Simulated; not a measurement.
# F3Ni, PBEsol: a self-consistent calculation at fixed positions

Program: an electronic-structure code (development build), plane waves with its own PAW datasets. The cell is a known structure type with other elements put in, at an estimated volume. It was generated, and needn't be a real material.

## Input

Lengths are in Å, energies in eV and positions fractional. Keys for the starting density, mixing and convergence are left out.

```yaml
crystal:
  lattice:
    - [3.80074985, 0.0, 0.0]
    - [0.0, 3.80074985, 0.0]
    - [0.0, 0.0, 3.80074985]
  atoms:
    - { symbol: F, position: [0.5, 0.0, 0.0] }
    - { symbol: F, position: [0.0, 0.5, 0.0] }
    - { symbol: F, position: [0.0, 0.0, 0.5] }
    - { symbol: Ni, position: [0.0, 0.0, 0.0] }
kpoints:
  mp_grid: { grid: [5, 5, 5], shift: [0.0, 0.0, 0.0] }
magnetization:
  spin_polarized: false
scf:
  occupations: { method: fermi_dirac }
  lower_state_search: "off"
hamiltonian:
  pseudopotentials: { kind: paw }
  xc: pbesol
basis:
  ecutwfc: 420
```

## Result

- Free energy: -8203.7732 eV per cell, -2050.9433 eV per atom (its zero depends on the PAW datasets)
- Energy extrapolated to zero smearing: -8203.7187 eV per cell
- Valence electrons: 39
- k-points at the start of the run: 10
- Spin: not polarised

Electrons near each atom are the smooth valence density's integral over a sphere (radii in Å: F 0.96, Ni 1.38). The spheres may overlap, only waves up to 11 Å⁻¹ are summed, and the values aren't ionic charges.

| Atom | Electrons |
|---|---|
| F 1 | 6.65 |
| F 2 | 6.65 |
| F 3 | 6.65 |
| Ni 4 | 18.24 |

Long-wave Fourier components of the smooth valence density, as the integral over the cell of the density times exp(-iG·r), in electrons:

| h k l | d, Å | Re | Im |
|---|---|---|---|
| 0 0 1 | 3.801 | 20.5 | 0.00 |
| 0 1 0 | 3.801 | 20.5 | 0.00 |
| 1 0 0 | 3.801 | 20.5 | 0.00 |
| 0 1 1 | 2.688 | 7.49 | 0.00 |
| 0 1 -1 | 2.688 | 7.49 | 0.00 |
| 1 0 1 | 2.688 | 7.49 | 0.00 |
| 1 0 -1 | 2.688 | 7.49 | 0.00 |
| 1 1 0 | 2.688 | 7.49 | 0.00 |
| 1 -1 0 | 2.688 | 7.49 | 0.00 |
| 1 1 1 | 2.194 | -1.80 | 0.00 |
| 1 1 -1 | 2.194 | -1.80 | 0.00 |
| 1 -1 1 | 2.194 | -1.80 | 0.00 |
| 1 -1 -1 | 2.194 | -1.80 | 0.00 |
| 0 0 2 | 1.900 | 21.2 | 0.00 |

This state isn't known to be the ground state. Spin polarisation was switched off, and a magnetic state may lie much lower.
